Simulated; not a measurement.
# Br7Mg2Ga3, r2SCAN: a self-consistent calculation at fixed positions

Program: an electronic-structure code (development build), plane waves with its own PAW datasets. The cell is a known structure type with other elements put in, then strained and with its atoms displaced. It was generated, and needn't be a real material.

## Input

Lengths are in Å, energies in eV and positions fractional. Keys for the starting density, mixing and convergence are left out.

```yaml
crystal:
  lattice:
    - [-5.0e-05, 4.933725, 3.0e-06]
    - [4.933749, -5.0e-05, -2.8e-05]
    - [2.466922, 2.46683, -12.847157]
  atoms:
    - { symbol: Br, position: [0.519086, 0.464433, 0.98805] }
    - { symbol: Br, position: [0.539898, 0.085821, 0.799869] }
    - { symbol: Br, position: [0.111623, 0.653944, 0.783135] }
    - { symbol: Br, position: [0.389336, 0.922592, 0.203732] }
    - { symbol: Br, position: [0.936699, 0.432835, 0.212854] }
    - { symbol: Mg, position: [0.377247, 0.402289, 0.193949] }
    - { symbol: Mg, position: [0.57593, 0.623047, 0.804849] }
    - { symbol: Ga, position: [0.192871, 0.219638, 0.633751] }
    - { symbol: Ga, position: [0.762886, 0.818455, 0.405358] }
    - { symbol: Br, position: [0.330176, 0.291548, 0.381634] }
    - { symbol: Br, position: [0.691132, 0.66767, 0.614035] }
    - { symbol: Ga, position: [0.951384, 0.00753, 0.001065] }
kpoints:
  mp_grid: { grid: [4, 4, 2], shift: [0.5, 0.5, 0.0] }
magnetization:
  spin_polarized: false
scf:
  occupations: { method: fermi_dirac, width: 0.1096 }
  lower_state_search: "off"
hamiltonian:
  pseudopotentials: { kind: paw }
  xc: r2scan
basis:
  ecutwfc: 500
```

## Result

- Free energy: -34782.9242 eV per cell, -2898.5770 eV per atom (its zero depends on the PAW datasets)
- Energy extrapolated to zero smearing: -34782.9242 eV per cell
- Valence electrons: 108
- k-points at the start of the run: 16
- Spin: not polarised

Electrons near each atom are the smooth valence density's integral over a sphere (radii in Å: Br 1.40, Mg 1.40, Ga 1.40). The spheres may overlap, only waves up to 11 Å⁻¹ are summed, and the values aren't ionic charges.

| Atom | Electrons |
|---|---|
| Br 1 | 6.21 |
| Br 2 | 6.28 |
| Br 3 | 6.28 |
| Br 4 | 6.25 |
| Br 5 | 6.30 |
| Mg 6 | 9.55 |
| Mg 7 | 9.52 |
| Ga 8 | 11.47 |
| Ga 9 | 11.50 |
| Br 10 | 6.16 |
| Br 11 | 6.20 |
| Ga 12 | 11.40 |

Long-wave Fourier components of the smooth valence density, as its integral over the cell times exp(-iG·r), in electrons:

| h k l | d, Å | Re | Im |
|---|---|---|---|
| 0 0 1 | 12.847 | 3.93 | 2.55 |
| 0 0 2 | 6.424 | -12.2 | -0.13 |
| 0 1 1 | 4.845 | -3.71 | -1.71 |
| 0 1 0 | 4.845 | -2.70 | -0.05 |
| 1 0 0 | 4.845 | -7.79 | -0.52 |
| 1 0 1 | 4.845 | -0.77 | -0.84 |
| 0 0 3 | 4.282 | 4.20 | -3.20 |
| 0 1 2 | 4.275 | -0.98 | 4.68 |
| 1 0 -1 | 4.275 | 0.50 | 0.58 |
| 1 0 2 | 4.275 | -3.11 | 6.67 |
| 0 1 -1 | 4.275 | 3.74 | -1.74 |
| 0 1 3 | 3.559 | 30.2 | -14.6 |
| 1 0 -2 | 3.559 | 31.2 | 17.3 |
| 1 0 3 | 3.559 | 31.0 | 3.04 |

This state isn't known to be the ground state.
